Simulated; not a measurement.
# SnK2Cl6, a composed functional: a self-consistent calculation at fixed positions

Program: an electronic-structure code (development build), plane waves with its own PAW datasets. The cell matches entry 1010077 of the Crystallography Open Database, at 0.977 times its volume per atom.

## Input

Lengths are in Å, energies in eV and positions fractional. Keys for the starting density, mixing and convergence are left out.

```yaml
crystal:
  lattice:
    - [0.0, 4.942258, 4.942258]
    - [4.942258, 0.0, 4.942258]
    - [4.942258, 4.942258, 0.0]
  atoms:
    - { symbol: Sn, position: [0.0, 0.0, 0.0] }
    - { symbol: K, position: [0.25, 0.25, 0.25] }
    - { symbol: K, position: [0.75, 0.75, 0.75] }
    - { symbol: Cl, position: [0.755, 0.245, 0.245] }
    - { symbol: Cl, position: [0.245, 0.755, 0.245] }
    - { symbol: Cl, position: [0.245, 0.755, 0.755] }
    - { symbol: Cl, position: [0.755, 0.245, 0.755] }
    - { symbol: Cl, position: [0.245, 0.245, 0.755] }
    - { symbol: Cl, position: [0.755, 0.755, 0.245] }
kpoints:
  mp_grid: { grid: [2, 2, 2], shift: [0, 0, 0] }
magnetization:
  spin_polarized: false
scf:
  occupations: { method: fermi_dirac }
hamiltonian:
  pseudopotentials: { kind: paw }
  xc:
    exchange: pbe
    correlation: pbe
    exx: { coeff: 0.424, omega: 0.296 }
basis:
  ecutwfc: 420
```

## Result

The hybrid ran on the mesh above. Its free energy and density were then corrected to a 3×3×3 mesh, by adding the change that a PBE run showed between the two meshes.

- Free energy: -15606.9612 eV per cell, -1734.1068 eV per atom (its zero depends on the PAW datasets)
- Valence electrons: 74
- k-points at the start of the run: 3
- Spin: not polarised

Electrons near each atom are the smooth valence density's integral over a sphere (radii in Å: Sn 1.40, K 1.40, Cl 1.28). The spheres may overlap, only waves up to 11 Å⁻¹ are summed, and the values aren't ionic charges.

| Atom | Electrons |
|---|---|
| Sn 1 | 12.28 |
| K 2 | 7.79 |
| K 3 | 7.79 |
| Cl 4 | 6.27 |
| Cl 5 | 6.27 |
| Cl 6 | 6.27 |
| Cl 7 | 6.27 |
| Cl 8 | 6.27 |
| Cl 9 | 6.27 |

Long-wave Fourier components of the smooth valence density, as its integral over the cell times exp(-iG·r), in electrons:

| h k l | d, Å | Re | Im |
|---|---|---|---|
| 0 0 1 | 5.707 | 12.6 | 0.00 |
| 0 1 0 | 5.707 | 12.6 | 0.00 |
| 1 0 0 | 5.707 | 12.6 | 0.00 |
| 1 1 1 | 5.707 | 12.6 | 0.00 |
| 0 1 1 | 4.942 | 8.06 | 0.00 |
| 1 0 1 | 4.942 | 8.06 | 0.00 |
| 1 1 0 | 4.942 | 8.06 | 0.00 |
| 0 1 -1 | 3.495 | 11.8 | 0.00 |
| 1 0 -1 | 3.495 | 11.8 | 0.00 |
| 1 1 2 | 3.495 | 11.8 | 0.00 |
| 1 2 1 | 3.495 | 11.8 | 0.00 |
| 1 -1 0 | 3.495 | 11.8 | 0.00 |
| 2 1 1 | 3.495 | 11.8 | 0.00 |
| 0 1 2 | 2.980 | 7.75 | 0.00 |

This state isn't known to be the ground state.
